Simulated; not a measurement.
# Ti2HoS2, r2SCAN: a self-consistent calculation at fixed positions

Program: an electronic-structure code (development build), plane waves with its own PAW datasets. The cell is a known structure type with other elements put in, at an estimated volume. It was generated, and needn't be a real material.

## Input

Lengths are in Å, energies in eV and positions fractional. Keys for the starting density, mixing and convergence are left out.

```yaml
crystal:
  lattice:
    - [1.9794411, 3.42849301, 0.0]
    - [-1.9794411, 3.42849301, 0.0]
    - [0.0, 0.0, 6.55426109]
  atoms:
    - { symbol: Ti, position: [0.3333, 0.3334, 0.37649] }
    - { symbol: Ti, position: [0.6667, 0.6666, 0.62351] }
    - { symbol: Ho, position: [0.0, 0.0, 0.0] }
    - { symbol: S, position: [0.3333, 0.3334, 0.7463] }
    - { symbol: S, position: [0.6667, 0.6666, 0.2537] }
kpoints:
  mp_grid: { grid: [5, 5, 3], shift: [0.0, 0.0, 0.5] }
magnetization:
  spin_polarized: false
scf:
  occupations: { method: fermi_dirac }
  lower_state_search: standard
hamiltonian:
  pseudopotentials: { kind: paw }
  xc: r2scan
basis:
  ecutwfc: 500
```

## Result

- Free energy: -18155.6212 eV per cell, -3631.1242 eV per atom (its zero depends on the PAW datasets)
- Energy extrapolated to zero smearing: -18155.4121 eV per cell
- Valence electrons: 57
- k-points at the start of the run: 24
- Spin: not polarised

Electrons near each atom are the smooth valence density's integral over a sphere (radii in Å: Ti 1.40, Ho 1.40, S 1.32). The spheres may overlap, only waves up to 11 Å⁻¹ are summed, and the values aren't ionic charges.

| Atom | Electrons |
|---|---|
| Ti 1 | 11.21 |
| Ti 2 | 11.21 |
| Ho 3 | 19.03 |
| S 4 | 5.69 |
| S 5 | 5.69 |

Long-wave Fourier components of the smooth valence density, as its integral over the cell times exp(-iG·r), in electrons:

| h k l | d, Å | Re | Im |
|---|---|---|---|
| 0 0 1 | 6.554 | 3.34 | 0.00 |
| 1 0 0 | 3.429 | 3.43 | 0.00 |
| 1 1 0 | 3.429 | 3.43 | 0.00 |
| 0 1 0 | 3.429 | 3.42 | 0.00 |
| 0 0 2 | 3.277 | 8.81 | 0.00 |
| 1 0 1 | 3.038 | 14.7 | 0.00 |
| 1 0 -1 | 3.038 | 23.4 | 0.00 |
| 1 1 1 | 3.038 | 23.4 | 0.00 |
| 1 1 -1 | 3.038 | 14.7 | 0.00 |
| 0 1 1 | 3.038 | 14.7 | 0.00 |
| 0 1 -1 | 3.038 | 23.4 | 0.00 |
| 1 0 2 | 2.369 | 22.7 | 0.00 |
| 1 0 -2 | 2.369 | 2.65 | 0.00 |
| 1 1 2 | 2.369 | 2.65 | 0.00 |

This state isn't known to be the ground state.
